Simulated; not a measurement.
# Ru4La2, PBE: a self-consistent calculation at fixed positions

Program: an electronic-structure code (development build), plane waves with its own PAW datasets. The cell matches entry 1523459 of the Crystallography Open Database, at 1.020 times its volume per atom.

## Input

Lengths are in Å, energies in eV and positions fractional. Keys for the starting density, mixing and convergence are left out.

```yaml
crystal:
  lattice:
    - [0.0, 3.881109, 3.881109]
    - [3.881109, 0.0, 3.881109]
    - [3.881109, 3.881109, 0.0]
  atoms:
    - { symbol: Ru, position: [0.625, 0.625, 0.625] }
    - { symbol: Ru, position: [0.125, 0.625, 0.625] }
    - { symbol: Ru, position: [0.625, 0.625, 0.125] }
    - { symbol: Ru, position: [0.625, 0.125, 0.625] }
    - { symbol: La, position: [0.0, 0.0, 0.0] }
    - { symbol: La, position: [0.25, 0.25, 0.25] }
kpoints:
  mp_grid: { grid: [4, 4, 4], shift: [0.0, 0.0, 0.0] }
magnetization:
  spin_polarized: false
scf:
  occupations: { method: cold, width: 0.0237 }
  lower_state_search: "off"
hamiltonian:
  pseudopotentials: { kind: paw }
  xc: pbe
basis:
  ecutwfc: 420
```

## Result

- Free energy: -36015.3273 eV per cell, -6002.5546 eV per atom (its zero depends on the PAW datasets)
- Energy extrapolated to zero smearing: -36015.3263 eV per cell
- Valence electrons: 86
- k-points at the start of the run: 8
- Spin: not polarised

Electrons near each atom are the smooth valence density's integral over a sphere (radii in Å: Ru 1.40, La 1.40). The spheres may overlap, only waves up to 11 Å⁻¹ are summed, and the values aren't ionic charges.

| Atom | Electrons |
|---|---|
| Ru 1 | 15.13 |
| Ru 2 | 15.13 |
| Ru 3 | 15.13 |
| Ru 4 | 15.13 |
| La 5 | 8.37 |
| La 6 | 8.37 |

Long-wave Fourier components of the smooth valence density, as its integral over the cell times exp(-iG·r), in electrons:

| h k l | d, Å | Re | Im |
|---|---|---|---|
| 0 1 0 | 4.481 | -11.1 | 11.1 |
| 1 0 0 | 4.481 | -11.1 | 11.1 |
| 0 0 1 | 4.481 | -11.1 | 11.1 |
| 1 1 1 | 4.481 | -11.1 | -11.1 |
| 1 -1 0 | 2.744 | 6.60 | 0.00 |
| 0 1 -1 | 2.744 | 6.60 | 0.00 |
| 1 0 -1 | 2.744 | 6.60 | 0.00 |
| 1 2 1 | 2.744 | 6.60 | 0.00 |
| 2 1 1 | 2.744 | 6.60 | 0.00 |
| 1 1 2 | 2.744 | 6.60 | 0.00 |
| 0 2 1 | 2.340 | 12.7 | 12.7 |
| 1 2 0 | 2.340 | 12.7 | 12.7 |
| 2 0 1 | 2.340 | 12.7 | 12.7 |
| 2 1 0 | 2.340 | 12.7 | 12.7 |

This state isn't known to be the ground state.
